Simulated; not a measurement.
# NaGa, a composed functional: a self-consistent calculation at fixed positions

Program: an electronic-structure code (development build), plane waves with its own PAW datasets. The cell is a known structure type with other elements put in, at an estimated volume. It was generated, and needn't be a real material.

## Input

Lengths are in Å, energies in eV and positions fractional. Keys for the starting density, mixing and convergence are left out.

```yaml
crystal:
  lattice:
    - [0.0, 2.666019, 2.666019]
    - [2.666019, 0.0, 2.666019]
    - [2.666019, 2.666019, 0.0]
  atoms:
    - { symbol: Na, position: [0.0, 0.0, 0.0] }
    - { symbol: Ga, position: [0.5, 0.5, 0.5] }
kpoints:
  mp_grid: { grid: [4, 4, 4], shift: [0, 0, 0] }
magnetization:
  spin_polarized: false
scf:
  occupations: { method: cold, width: 0.2641 }
hamiltonian:
  pseudopotentials: { kind: paw }
  xc: { preset: r2scan0, exx: 0.076 }
basis:
  ecutwfc: 500
```

## Result

The hybrid ran on the mesh above. Its free energy and density were then corrected to a 6×6×6 mesh, by adding the change that an r2SCAN run showed between the two meshes.

- Free energy: -5277.1720 eV per cell, -2638.5860 eV per atom (its zero depends on the PAW datasets)
- Valence electrons: 22
- k-points at the start of the run: 8
- Spin: not polarised

Electrons near each atom are the smooth valence density's integral over a sphere (radii in Å: Na 1.40, Ga 1.40). The spheres may overlap, only waves up to 11 Å⁻¹ are summed, and the values aren't ionic charges.

| Atom | Electrons |
|---|---|
| Na 1 | 8.63 |
| Ga 2 | 11.89 |

Long-wave Fourier components of the smooth valence density, as its integral over the cell times exp(-iG·r), in electrons:

| h k l | d, Å | Re | Im |
|---|---|---|---|
| 0 0 1 | 3.079 | -2.48 | 0.00 |
| 0 1 0 | 3.079 | -2.48 | 0.00 |
| 1 0 0 | 3.079 | -2.48 | 0.00 |
| 1 1 1 | 3.079 | -2.48 | 0.00 |
| 0 1 1 | 2.666 | 14.7 | 0.00 |
| 1 0 1 | 2.666 | 14.7 | 0.00 |
| 1 1 0 | 2.666 | 14.7 | 0.00 |
| 0 1 -1 | 1.885 | 11.7 | 0.00 |
| 1 0 -1 | 1.885 | 11.7 | 0.00 |
| 1 1 2 | 1.885 | 11.7 | 0.00 |
| 1 2 1 | 1.885 | 11.7 | 0.00 |
| 1 -1 0 | 1.885 | 11.7 | 0.00 |
| 2 1 1 | 1.885 | 11.7 | 0.00 |
| 0 1 2 | 1.608 | -1.39 | 0.00 |

This state isn't known to be the ground state.
